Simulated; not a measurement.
# Li2Ti4O8, r2SCAN: a self-consistent calculation at fixed positions

Program: an electronic-structure code (development build), plane waves with its own PAW datasets. The cell is strained, with displaced atoms. It was generated, and needn't be a real material.

## Input

Lengths are in Å, energies in eV and positions fractional. Keys for the starting density, mixing and convergence are left out.

```yaml
crystal:
  lattice:
    - [-0.04272, 4.036713, 4.075479]
    - [4.0159, 0.113781, 3.918979]
    - [4.258978, 4.12329, -0.129297]
  atoms:
    - { symbol: Li, position: [0.017565, 0.981829, 0.996682] }
    - { symbol: Li, position: [0.254778, 0.276324, 0.2304] }
    - { symbol: Ti, position: [0.628725, 0.633604, 0.611292] }
    - { symbol: Ti, position: [0.144796, 0.610636, 0.619823] }
    - { symbol: Ti, position: [0.625569, 0.618496, 0.136294] }
    - { symbol: Ti, position: [0.635691, 0.142125, 0.599111] }
    - { symbol: O, position: [0.395972, 0.389973, 0.384416] }
    - { symbol: O, position: [0.439973, 0.850946, 0.870312] }
    - { symbol: O, position: [0.398826, 0.387989, 0.8281] }
    - { symbol: O, position: [0.880647, 0.414446, 0.857817] }
    - { symbol: O, position: [0.831817, 0.385556, 0.389588] }
    - { symbol: O, position: [0.861329, 0.855707, 0.869933] }
    - { symbol: O, position: [0.38803, 0.817321, 0.381197] }
    - { symbol: O, position: [0.868597, 0.844771, 0.425569] }
kpoints:
  mp_grid: { grid: [4, 4, 4], shift: [0.5, 0.0, 0.0] }
magnetization:
  spin_polarized: false
scf:
  occupations: { method: fermi_dirac, width: 0.0164 }
  lower_state_search: "off"
hamiltonian:
  pseudopotentials: { kind: paw }
  xc: r2scan
basis:
  ecutwfc: 500
```

## Result

- Free energy: -14996.1610 eV per cell, -1071.1544 eV per atom (its zero depends on the PAW datasets)
- Energy extrapolated to zero smearing: -14996.1580 eV per cell
- Valence electrons: 102
- k-points at the start of the run: 32
- Spin: not polarised

Electrons near each atom are the smooth valence density's integral over a sphere (radii in Å: Li 1.40, Ti 1.40, O 0.95). The spheres may overlap, only waves up to 11 Å⁻¹ are summed, and the values aren't ionic charges.

| Atom | Electrons |
|---|---|
| Li 1 | 3.48 |
| Li 2 | 3.37 |
| Ti 3 | 12.35 |
| Ti 4 | 12.69 |
| Ti 5 | 12.77 |
| Ti 6 | 12.73 |
| O 7 | 5.96 |
| O 8 | 5.87 |
| O 9 | 5.89 |
| O 10 | 5.84 |
| O 11 | 5.96 |
| O 12 | 5.83 |
| O 13 | 5.94 |
| O 14 | 5.91 |

Long-wave Fourier components of the smooth valence density, as its integral over the cell times exp(-iG·r), in electrons:

| h k l | d, Å | Re | Im |
|---|---|---|---|
| 0 0 1 | 4.883 | -16.7 | 12.6 |
| 1 0 0 | 4.749 | -15.3 | 15.2 |
| 1 1 1 | 4.687 | -16.6 | -15.9 |
| 0 1 0 | 4.515 | -17.4 | 14.5 |
| 0 1 1 | 4.147 | 2.44 | 0.66 |
| 1 1 0 | 4.054 | 1.36 | 0.53 |
| 1 0 1 | 4.019 | 1.82 | 0.11 |
| 1 0 -1 | 3.006 | 5.00 | -2.61 |
| 1 1 2 | 2.960 | 4.60 | 1.91 |
| 2 1 1 | 2.868 | 5.25 | 0.38 |
| 0 1 -1 | 2.841 | 5.21 | 0.35 |
| 1 -1 0 | 2.818 | 5.10 | 1.50 |
| 1 2 1 | 2.803 | 5.24 | 1.26 |
| 0 1 2 | 2.572 | 10.0 | 10.1 |

This state isn't known to be the ground state.
